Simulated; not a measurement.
# CsTa3O10Ca2, PBE: a self-consistent calculation at fixed positions

Program: an electronic-structure code (development build), plane waves with its own PAW datasets. The cell is strained, with displaced atoms. It was generated, and needn't be a real material.

## Input

Lengths are in Å, energies in eV and positions fractional. Keys for the starting density, mixing and convergence are left out.

```yaml
crystal:
  lattice:
    - [3.86279514, -0.00159495, -0.09043306]
    - [-0.00159495, 3.83823369, -0.04511772]
    - [-0.35682449, -0.17802236, 15.04154773]
  atoms:
    - { symbol: Cs, position: [0.50280771, 0.49739899, 0.50404197] }
    - { symbol: Ta, position: [0.02841263, 0.9792592, 0.99702038] }
    - { symbol: Ta, position: [0.01199215, 0.01085776, 0.28047547] }
    - { symbol: Ta, position: [0.02748198, 0.9919509, 0.72227481] }
    - { symbol: O, position: [0.9887656, 0.49579051, 0.25322143] }
    - { symbol: O, position: [0.49438349, 0.03544869, 0.25224915] }
    - { symbol: O, position: [0.00131909, 0.4636919, 0.74280205] }
    - { symbol: O, position: [0.50481975, 0.00609976, 0.7393383] }
    - { symbol: O, position: [0.98844665, 0.98778318, 0.1242161] }
    - { symbol: O, position: [0.97755879, 0.03422192, 0.8665796] }
    - { symbol: O, position: [0.99365074, 0.99788782, 0.39157627] }
    - { symbol: O, position: [0.96521548, 0.00707245, 0.60726004] }
    - { symbol: Ca, position: [0.52176621, 0.49573859, 0.14671257] }
    - { symbol: Ca, position: [0.52321151, 0.49202149, 0.85750883] }
    - { symbol: O, position: [0.01378048, 0.51930081, 0.00406657] }
    - { symbol: O, position: [0.47709007, 0.0316905, 0.00961685] }
kpoints:
  mp_grid: { grid: [5, 5, 2], shift: [0.5, 0.5, 0.0] }
magnetization:
  spin_polarized: false
scf:
  occupations: { method: fermi_dirac }
  lower_state_search: "off"
hamiltonian:
  pseudopotentials: { kind: paw }
  xc: pbe
total_charge: 1
basis:
  ecutwfc: 420
```

## Result

- Free energy: -44802.5933 eV per cell, -2800.1621 eV per atom (its zero depends on the PAW datasets)
- Energy extrapolated to zero smearing: -44802.4914 eV per cell
- Valence electrons: 127
- k-points at the start of the run: 26
- Spin: not polarised

Electrons near each atom are the smooth valence density's integral over a sphere (radii in Å: Cs 1.40, Ta 1.40, O 0.95, Ca 1.40). The spheres may overlap, only waves up to 11 Å⁻¹ are summed, and the values aren't ionic charges.

| Atom | Electrons |
|---|---|
| Cs 1 | 6.68 |
| Ta 2 | 12.78 |
| Ta 3 | 12.57 |
| Ta 4 | 12.66 |
| O 5 | 5.81 |
| O 6 | 5.79 |
| O 7 | 5.84 |
| O 8 | 5.83 |
| O 9 | 5.71 |
| O 10 | 5.74 |
| O 11 | 5.83 |
| O 12 | 5.74 |
| Ca 13 | 8.42 |
| Ca 14 | 8.37 |
| O 15 | 5.89 |
| O 16 | 5.89 |

Long-wave Fourier components of the smooth valence density, as its integral over the cell times exp(-iG·r), in electrons:

| h k l | d, Å | Re | Im |
|---|---|---|---|
| 0 0 1 | 15.026 | 21.2 | -0.01 |
| 0 0 2 | 7.513 | -16.3 | -1.44 |
| 0 0 3 | 5.009 | 9.62 | -0.69 |
| 1 0 0 | 3.860 | 26.8 | 0.02 |
| 0 1 0 | 3.837 | 26.8 | -3.58 |
| 1 0 -1 | 3.781 | 0.70 | -1.84 |
| 0 0 4 | 3.756 | 23.2 | -1.08 |
| 0 1 -1 | 3.739 | -0.36 | -0.16 |
| 0 1 1 | 3.697 | 0.60 | 0.56 |
| 1 0 1 | 3.696 | 0.51 | -1.11 |
| 1 0 -2 | 3.501 | -5.85 | -2.58 |
| 0 1 -2 | 3.451 | -7.07 | 3.45 |
| 0 1 2 | 3.385 | -4.13 | 3.28 |
| 1 0 2 | 3.369 | -5.19 | 0.20 |

This state isn't known to be the ground state.
